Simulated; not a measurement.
# Bi4Lu2Au2, r2SCAN: a self-consistent calculation at fixed positions

Program: an electronic-structure code (development build), plane waves with its own PAW datasets. The cell is a known structure type with other elements put in, at an estimated volume, with no exact symmetry. It was generated, and needn't be a real material.

## Input

Lengths are in Å, energies in eV and positions fractional. Keys for the starting density, mixing and convergence are left out.

```yaml
crystal:
  lattice:
    - [4.48679691, -0.00554508, 0.01289025]
    - [-0.00554508, 4.39004664, -0.0112219]
    - [0.02767813, -0.02409505, 9.63516484]
  atoms:
    - { symbol: Bi, position: [0.220011, 0.215029, 0.793472] }
    - { symbol: Bi, position: [0.789502, 0.752529, 0.160409] }
    - { symbol: Lu, position: [0.748634, 0.733117, 0.767735] }
    - { symbol: Lu, position: [0.21461, 0.283487, 0.236826] }
    - { symbol: Bi, position: [0.726288, 0.258073, 0.495276] }
    - { symbol: Bi, position: [0.223032, 0.690812, 0.510349] }
    - { symbol: Au, position: [0.733785, 0.193909, 0.028889] }
    - { symbol: Au, position: [0.184734, 0.709177, 0.984168] }
kpoints:
  mp_grid: { grid: [4, 4, 2], shift: [0.5, 0.0, 0.0] }
magnetization:
  spin_polarized: false
scf:
  occupations: { method: fermi_dirac }
  lower_state_search: "off"
hamiltonian:
  pseudopotentials: { kind: paw }
  xc: r2scan
basis:
  ecutwfc: 500
```

## Result

- Free energy: -105458.9908 eV per cell, -13182.3738 eV per atom (its zero depends on the PAW datasets)
- Energy extrapolated to zero smearing: -105458.9517 eV per cell
- Valence electrons: 148
- k-points at the start of the run: 16
- Spin: not polarised

Electrons near each atom are the smooth valence density's integral over a sphere (radii in Å: Bi 1.40, Lu 1.40, Au 1.40). The spheres may overlap, only waves up to 11 Å⁻¹ are summed, and the values aren't ionic charges.

| Atom | Electrons |
|---|---|
| Bi 1 | 13.03 |
| Bi 2 | 13.40 |
| Lu 3 | 22.86 |
| Lu 4 | 22.85 |
| Bi 5 | 12.98 |
| Bi 6 | 12.99 |
| Au 7 | 18.21 |
| Au 8 | 18.14 |

Long-wave Fourier components of the smooth valence density, as its integral over the cell times exp(-iG·r), in electrons:

| h k l | d, Å | Re | Im |
|---|---|---|---|
| 0 0 1 | 9.635 | 23.7 | 0.60 |
| 0 0 2 | 4.817 | -3.38 | -6.41 |
| 1 0 0 | 4.487 | 13.9 | 1.59 |
| 0 1 0 | 4.390 | -7.02 | 0.31 |
| 1 0 1 | 4.076 | -9.56 | 0.25 |
| 1 0 -1 | 4.058 | 22.2 | 7.87 |
| 0 1 -1 | 4.003 | 30.8 | 1.99 |
| 0 1 1 | 3.987 | -19.6 | 7.18 |
| 1 0 2 | 3.293 | 8.11 | 3.30 |
| 1 0 -2 | 3.274 | -12.5 | 4.40 |
| 0 1 -2 | 3.253 | 1.15 | 4.34 |
| 0 1 2 | 3.237 | 1.49 | 2.88 |
| 0 0 3 | 3.212 | -19.1 | -8.31 |
| 1 -1 0 | 3.142 | 9.56 | 4.70 |

This state isn't known to be the ground state.
